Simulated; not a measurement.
# O3LaV, LDA with spin-orbit coupling: a self-consistent calculation at fixed positions

Program: an electronic-structure code (development build), plane waves with its own PAW datasets. The cell matches entry 4124856 of the Crystallography Open Database, at 1.047 times its volume per atom.

## Input

Lengths are in Å, energies in eV and positions fractional. Keys for the starting density, mixing and convergence are left out.

```yaml
crystal:
  lattice:
    - [3.96981505, 0.0, 0.0]
    - [0.0, 3.96981505, 0.0]
    - [0.0, 0.0, 3.96981505]
  atoms:
    - { symbol: O, position: [0.5, 0.5, 0.0] }
    - { symbol: O, position: [0.0, 0.5, 0.5] }
    - { symbol: O, position: [0.5, 0.0, 0.5] }
    - { symbol: La, position: [0.0, 0.0, 0.0] }
    - { symbol: V, position: [0.5, 0.5, 0.5], spin: 2, spin_axis: [1.0, 0.0, 0.0] }
kpoints:
  mp_grid: { grid: [5, 5, 5], shift: [0.0, 0.0, 0.0] }
magnetization:
  noncollinear: true
  spin_orbit: true
scf:
  occupations: { method: cold, width: 0.0193 }
hamiltonian:
  pseudopotentials: { kind: paw_fr }
  xc: lda
basis:
  ecutwfc: 420
```

## Result

- Free energy: -10614.5641 eV per cell, -2122.9128 eV per atom (its zero depends on the PAW datasets)
- Energy extrapolated to zero smearing: -10614.5639 eV per cell
- Valence electrons: 42
- k-points at the start of the run: 18
- Spin: spinor wavefunctions
- Total spin moment of the cell: about (1.8, 0.0, 0.0) μB

Electrons near each atom are the smooth valence density's integral over a sphere (radii in Å: O 0.95, La 1.40, V 1.40). The spheres may overlap, only waves up to 11 Å⁻¹ are summed, and the values aren't ionic charges. The spin moments are the program's own, under a smooth weight round each atom that overlaps its neighbours', so an atom can show some of a neighbour's spin and they needn't add up to the total.

| Atom | Electrons | Spin moment (x, y, z), μB |
|---|---|---|
| O 1 | 5.67 | 0.17, 0.00, 0.00 |
| O 2 | 5.67 | 0.17, 0.00, 0.00 |
| O 3 | 5.67 | 0.17, 0.00, 0.00 |
| La 4 | 8.07 | 0.07, 0.00, 0.00 |
| V 5 | 13.11 | 1.32, 0.00, 0.00 |

Long-wave Fourier components of the smooth valence density, as the integral over the cell of the density times exp(-iG·r), in electrons:

| h k l | d, Å | Re | Im |
|---|---|---|---|
| 0 0 1 | 3.970 | -9.06 | 0.00 |
| 0 1 0 | 3.970 | -9.06 | 0.00 |
| 1 0 0 | 3.970 | -9.06 | 0.00 |
| 0 1 1 | 2.807 | 7.15 | 0.00 |
| 0 1 -1 | 2.807 | 7.15 | 0.00 |
| 1 0 1 | 2.807 | 7.15 | 0.00 |
| 1 0 -1 | 2.807 | 7.15 | 0.00 |
| 1 1 0 | 2.807 | 7.15 | 0.00 |
| 1 -1 0 | 2.807 | 7.15 | 0.00 |
| 1 1 1 | 2.292 | 6.34 | 0.00 |
| 1 1 -1 | 2.292 | 6.34 | 0.00 |
| 1 -1 1 | 2.292 | 6.34 | 0.00 |
| 1 -1 -1 | 2.292 | 6.34 | 0.00 |
| 0 0 2 | 1.985 | 15.9 | 0.00 |

A later search on this cell and these settings reached a state 21 meV per atom lower, so the state above isn't the ground state.
